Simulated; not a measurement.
# IrCd2Au, PBE with spin-orbit coupling: a self-consistent calculation at fixed positions

Program: an electronic-structure code (development build), plane waves with its own PAW datasets. The cell is a known structure type with other elements put in, then strained and with its atoms displaced. It was generated, and needn't be a real material.

## Input

Lengths are in Å, energies in eV and positions fractional. Keys for the starting density, mixing and convergence are left out.

```yaml
crystal:
  lattice:
    - [0.058219, 3.270991, 3.395468]
    - [3.225309, 0.016599, 3.437088]
    - [3.192593, 3.279895, 0.049315]
  atoms:
    - { symbol: Ir, position: [0.025599, 0.054065, 0.944526] }
    - { symbol: Cd, position: [0.197157, 0.280815, 0.236402] }
    - { symbol: Cd, position: [0.810939, 0.638006, 0.7696] }
    - { symbol: Au, position: [0.548788, 0.514489, 0.476622] }
kpoints:
  mp_grid: { grid: [5, 5, 5], shift: [0.5, 0.5, 0.5] }
magnetization:
  noncollinear: true
  spin_orbit: true
scf:
  occupations: { method: fermi_dirac }
hamiltonian:
  pseudopotentials: { kind: paw_fr }
  xc: pbe
basis:
  ecutwfc: 420
```

## Result

- Free energy: -41665.0058 eV per cell, -10416.2514 eV per atom (its zero depends on the PAW datasets)
- Energy extrapolated to zero smearing: -41664.9772 eV per cell
- Valence electrons: 76
- k-points at the start of the run: 63
- Spin: spinor wavefunctions, with every site's spin moment under 0.01 μB

Electrons near each atom are the smooth valence density's integral over a sphere (radii in Å: Ir 1.40, Cd 1.40, Au 1.40). The spheres may overlap, only waves up to 11 Å⁻¹ are summed, and the values aren't ionic charges.

| Atom | Electrons |
|---|---|
| Ir 1 | 16.08 |
| Cd 2 | 19.09 |
| Cd 3 | 19.31 |
| Au 4 | 17.98 |

Long-wave Fourier components of the smooth valence density, as its integral over the cell times exp(-iG·r), in electrons:

| h k l | d, Å | Re | Im |
|---|---|---|---|
| 1 1 1 | 3.831 | -1.88 | 1.53 |
| 0 1 0 | 3.804 | -15.3 | -6.20 |
| 0 0 1 | 3.755 | 0.80 | 2.03 |
| 1 0 0 | 3.740 | 9.35 | 1.97 |
| 1 1 0 | 3.391 | -6.48 | -17.0 |
| 1 0 1 | 3.267 | -2.37 | 1.16 |
| 0 1 1 | 3.179 | -2.72 | -5.39 |
| 2 1 1 | 2.355 | 34.8 | -3.26 |
| 1 2 1 | 2.352 | 32.8 | 2.42 |
| 0 1 -1 | 2.350 | 32.4 | -1.77 |
| 1 0 -1 | 2.288 | 34.7 | -7.40 |
| 1 1 2 | 2.287 | 36.5 | 4.55 |
| 1 -1 0 | 2.269 | 29.4 | -4.62 |
| 2 2 1 | 2.044 | -2.45 | 0.15 |

This state isn't known to be the ground state.
